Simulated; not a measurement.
# Tb8Ge8, a composed functional: a self-consistent calculation at fixed positions

Program: an electronic-structure code (development build), plane waves with its own PAW datasets. The cell is a slab in vacuum. It was generated, and needn't be a real material.

## Input

Lengths are in Å, energies in eV and positions fractional. Keys for the starting density, mixing and convergence are left out.

```yaml
crystal:
  lattice:
    - [4.239928, 0.0, 0.0]
    - [-0.001122, -7.767123, 0.0]
    - [0.0, 0.0, 35.87420852]
  atoms:
    - { symbol: Tb, position: [0.198634, 0.772092, 0.23693903] }
    - { symbol: Tb, position: [0.728342, 0.75092, 0.37425345] }
    - { symbol: Tb, position: [0.254767, 0.733861, 0.53533866] }
    - { symbol: Tb, position: [0.609069, 0.785148, 0.68465522] }
    - { symbol: Tb, position: [0.224919, 0.256804, 0.3207667] }
    - { symbol: Tb, position: [0.768366, 0.262428, 0.46353748] }
    - { symbol: Tb, position: [0.215935, 0.240139, 0.61491363] }
    - { symbol: Tb, position: [0.692236, 0.240716, 0.76306098] }
    - { symbol: Ge, position: [0.803208, 0.748234, 0.30209362] }
    - { symbol: Ge, position: [0.287079, 0.733, 0.45529331] }
    - { symbol: Ge, position: [0.73179, 0.709781, 0.61004272] }
    - { symbol: Ge, position: [0.204138, 0.755195, 0.74331948] }
    - { symbol: Ge, position: [0.675685, 0.272149, 0.25324006] }
    - { symbol: Ge, position: [0.230758, 0.277225, 0.4047254] }
    - { symbol: Ge, position: [0.672382, 0.276649, 0.54816059] }
    - { symbol: Ge, position: [0.205145, 0.2567, 0.70060684] }
kpoints:
  mp_grid: { grid: [4, 3, 1], shift: [0.0, 0.0, 0.0] }
magnetization:
  spin_polarized: false
scf:
  occupations: { method: fermi_dirac, width: 0.0867 }
  lower_state_search: "off"
hamiltonian:
  pseudopotentials: { kind: paw }
  xc: { exchange: { rpbe: 0.22, b88: 0.78 }, correlation: lyp }
efield:
  axis: 3
  dipole_correction: true
  amplitude: -0.09
basis:
  ecutwfc: 420
```

## Result

- Free energy: -114080.9397 eV per cell, -7130.0587 eV per atom (its zero depends on the PAW datasets)
- Energy extrapolated to zero smearing: -114079.7599 eV per cell
- Valence electrons: 264
- k-points at the start of the run: 7
- Spin: not polarised

Electrons near each atom are the smooth valence density's integral over a sphere (radii in Å: Tb 1.40, Ge 1.40). The spheres may overlap, only waves up to 11 Å⁻¹ are summed, and the values aren't ionic charges.

| Atom | Electrons |
|---|---|
| Tb 1 | 16.75 |
| Tb 2 | 16.80 |
| Tb 3 | 16.72 |
| Tb 4 | 16.82 |
| Tb 5 | 16.74 |
| Tb 6 | 16.75 |
| Tb 7 | 16.73 |
| Tb 8 | 16.76 |
| Ge 9 | 12.82 |
| Ge 10 | 12.58 |
| Ge 11 | 12.64 |
| Ge 12 | 12.61 |
| Ge 13 | 12.51 |
| Ge 14 | 12.72 |
| Ge 15 | 12.63 |
| Ge 16 | 12.67 |

Long-wave Fourier components of the smooth valence density, as its integral over the cell times exp(-iG·r), in electrons:

| h k l | d, Å | Re | Im |
|---|---|---|---|
| 0 0 1 | 35.874 | -136 | 0.62 |
| 0 0 2 | 17.937 | -44.6 | -0.20 |
| 0 0 3 | 11.958 | 38.0 | -1.00 |
| 0 0 4 | 8.969 | 38.3 | 0.50 |
| 0 1 0 | 7.767 | -6.82 | -0.55 |
| 0 1 1 | 7.591 | 19.0 | 5.77 |
| 0 1 -1 | 7.591 | -0.32 | -2.40 |
| 0 0 5 | 7.175 | -10.6 | 1.85 |
| 0 1 2 | 7.128 | -2.65 | -7.03 |
| 0 1 -2 | 7.128 | -18.2 | -1.99 |
| 0 1 3 | 6.514 | -6.71 | 2.55 |
| 0 1 -3 | 6.514 | 15.7 | 8.22 |
| 0 0 6 | 5.979 | -39.2 | -0.30 |
| 0 1 4 | 5.871 | -7.32 | 4.74 |

This state isn't known to be the ground state.
